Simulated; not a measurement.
# NH2, a composed functional: a self-consistent calculation at fixed positions

Program: an electronic-structure code (development build), plane waves with its own PAW datasets. The system is an isolated atom, molecule or cluster in a periodic box.

## Input

Lengths are in Å, energies in eV and positions fractional. Keys for the starting density, mixing and convergence are left out.

```yaml
crystal:
  lattice:
    - [9.934664, 0.0, 0.0]
    - [0.0, 10.065465, 0.0]
    - [0.0, 0.0, 10.487508]
  atoms:
    - { symbol: "N", position: [0.480769655, 0.457495121, 0.471794994], spin: 1.0 }
    - { symbol: H, position: [0.446209658, 0.542504879, 0.450990034] }
    - { symbol: H, position: [0.553790342, 0.484052871, 0.549009966] }
kpoints:
  mp_grid: { grid: [1, 1, 1], shift: [0.0, 0.0, 0.0] }
magnetization:
  spin_polarized: true
scf:
  occupations: { method: gaussian, width: 0.058 }
hamiltonian:
  pseudopotentials: { kind: paw }
  xc: { exchange: { b88: 0.76, slater: 0.24 }, correlation: lda }
basis:
  ecutwfc: 420
```

## Result

- Free energy: -418.0932 eV per cell, -139.3644 eV per atom (its zero depends on the PAW datasets)
- Energy extrapolated to zero smearing: -418.0932 eV per cell
- Valence electrons: 7
- k-points at the start of the run: 1
- Spin: collinear
- Total spin moment of the cell: about 1.0 μB

Electrons near each atom are the smooth valence density's integral over a sphere (radii in Å: N 1.02, H 0.66). The spheres may overlap, only waves up to 11 Å⁻¹ are summed, and the values aren't ionic charges. The spin moments are the program's own, from other spheres that don't overlap.

| Atom | Electrons | Spin moment, μB |
|---|---|---|
| N 1 | 4.94 | 0.21 |
| H 2 | 1.12 | 0.00 |
| H 3 | 0.81 | -0.01 |

Long-wave Fourier components of the smooth valence density, as its integral over the cell times exp(-iG·r), in electrons:

| h k l | d, Å | Re | Im |
|---|---|---|---|
| 0 0 1 | 10.488 | -6.58 | -0.93 |
| 0 1 0 | 10.066 | -6.46 | -1.29 |
| 1 0 0 | 9.935 | -6.59 | -0.62 |
| 0 1 1 | 7.262 | 5.90 | 2.06 |
| 0 1 -1 | 7.262 | 6.27 | 0.38 |
| 1 0 1 | 7.212 | 5.94 | 1.47 |
| 1 0 -1 | 7.212 | 6.45 | -0.29 |
| 1 1 0 | 7.071 | 6.00 | 1.79 |
| 1 -1 0 | 7.071 | 6.18 | -0.66 |
| 1 1 1 | 5.863 | -5.24 | -2.47 |
| 1 1 -1 | 5.863 | -6.06 | -0.92 |
| 1 -1 1 | 5.863 | -5.76 | -0.20 |
| 1 -1 -1 | 5.863 | -5.88 | 1.44 |
| 0 0 2 | 5.244 | 5.48 | 1.62 |

This state isn't known to be the ground state.
